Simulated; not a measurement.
# N8Ga4Pb4, a composed functional: a self-consistent calculation at fixed positions

Program: an electronic-structure code (development build), plane waves with its own PAW datasets. The cell is disordered. It was generated, and needn't be a real material.

## Input

Lengths are in Å, energies in eV and positions fractional. Keys for the starting density, mixing and convergence are left out.

```yaml
crystal:
  lattice:
    - [7.187084, -0.007538, 0.323684]
    - [1.76547, 7.032979, -0.629692]
    - [-0.012981, -1.235557, 6.86602]
  atoms:
    - { symbol: "N", position: [0.876371, 0.582661, 0.297823] }
    - { symbol: "N", position: [0.482405, 0.224308, 0.822334] }
    - { symbol: "N", position: [0.827545, 0.933618, 0.7236] }
    - { symbol: "N", position: [0.246513, 0.207098, 0.237267] }
    - { symbol: Ga, position: [0.847383, 0.772096, 0.021115] }
    - { symbol: Ga, position: [0.081512, 0.96982, 0.366891] }
    - { symbol: Ga, position: [0.713563, 0.211706, 0.106519] }
    - { symbol: Ga, position: [0.655538, 0.014598, 0.426858] }
    - { symbol: Pb, position: [0.387297, 0.442981, 0.541797] }
    - { symbol: Pb, position: [0.490207, 0.663402, 0.205243] }
    - { symbol: Pb, position: [0.14575, 0.052065, 0.862154] }
    - { symbol: Pb, position: [0.799726, 0.370883, 0.73463] }
    - { symbol: "N", position: [0.20059, 0.425047, 0.007133] }
    - { symbol: "N", position: [0.238927, 0.684576, 0.918727] }
    - { symbol: "N", position: [0.538972, 0.887928, 0.781562] }
    - { symbol: "N", position: [0.004849, 0.625877, 0.65226] }
kpoints:
  mp_grid: { grid: [3, 3, 3], shift: [0.5, 0.5, 0.5] }
magnetization:
  spin_polarized: false
scf:
  occupations: { method: fermi_dirac }
  lower_state_search: "off"
hamiltonian:
  pseudopotentials: { kind: paw }
  xc:
    exchange: { pbe: { weight: 1.0, kappa: 0.486, mu: 0.2181 } }
    correlation: pbesol
basis:
  ecutwfc: 420
```

## Result

- Free energy: -65770.2538 eV per cell, -4110.6409 eV per atom (its zero depends on the PAW datasets)
- Energy extrapolated to zero smearing: -65770.0551 eV per cell
- Valence electrons: 148
- k-points at the start of the run: 14
- Spin: not polarised

Electrons near each atom are the smooth valence density's integral over a sphere (radii in Å: N 1.02, Ga 1.40, Pb 1.40). The spheres may overlap, only waves up to 11 Å⁻¹ are summed, and the values aren't ionic charges.

| Atom | Electrons |
|---|---|
| N 1 | 4.16 |
| N 2 | 4.23 |
| N 3 | 4.24 |
| N 4 | 4.23 |
| Ga 5 | 11.58 |
| Ga 6 | 11.56 |
| Ga 7 | 11.60 |
| Ga 8 | 11.64 |
| Pb 9 | 11.82 |
| Pb 10 | 11.87 |
| Pb 11 | 11.80 |
| Pb 12 | 11.86 |
| N 13 | 4.13 |
| N 14 | 4.27 |
| N 15 | 4.17 |
| N 16 | 4.20 |

Long-wave Fourier components of the smooth valence density, as its integral over the cell times exp(-iG·r), in electrons:

| h k l | d, Å | Re | Im |
|---|---|---|---|
| 1 0 0 | 6.946 | 0.53 | 12.7 |
| 0 1 0 | 6.798 | 9.89 | -1.53 |
| 0 0 1 | 6.701 | 8.02 | -0.30 |
| 1 1 0 | 5.637 | 12.1 | 12.2 |
| 0 1 -1 | 5.604 | -9.18 | 8.60 |
| 1 0 1 | 5.113 | 9.00 | 10.5 |
| 1 1 -1 | 4.642 | -2.44 | -3.92 |
| 1 0 -1 | 4.577 | 5.28 | -3.74 |
| 1 -1 0 | 4.333 | 10.7 | -1.55 |
| 0 1 1 | 4.227 | 6.88 | -1.09 |
| 1 -1 1 | 4.127 | 7.26 | -13.6 |
| 1 1 1 | 4.046 | -2.23 | -10.7 |
| 2 1 0 | 3.476 | -13.6 | -15.0 |
| 2 0 0 | 3.473 | -11.7 | -3.43 |

This state isn't known to be the ground state.
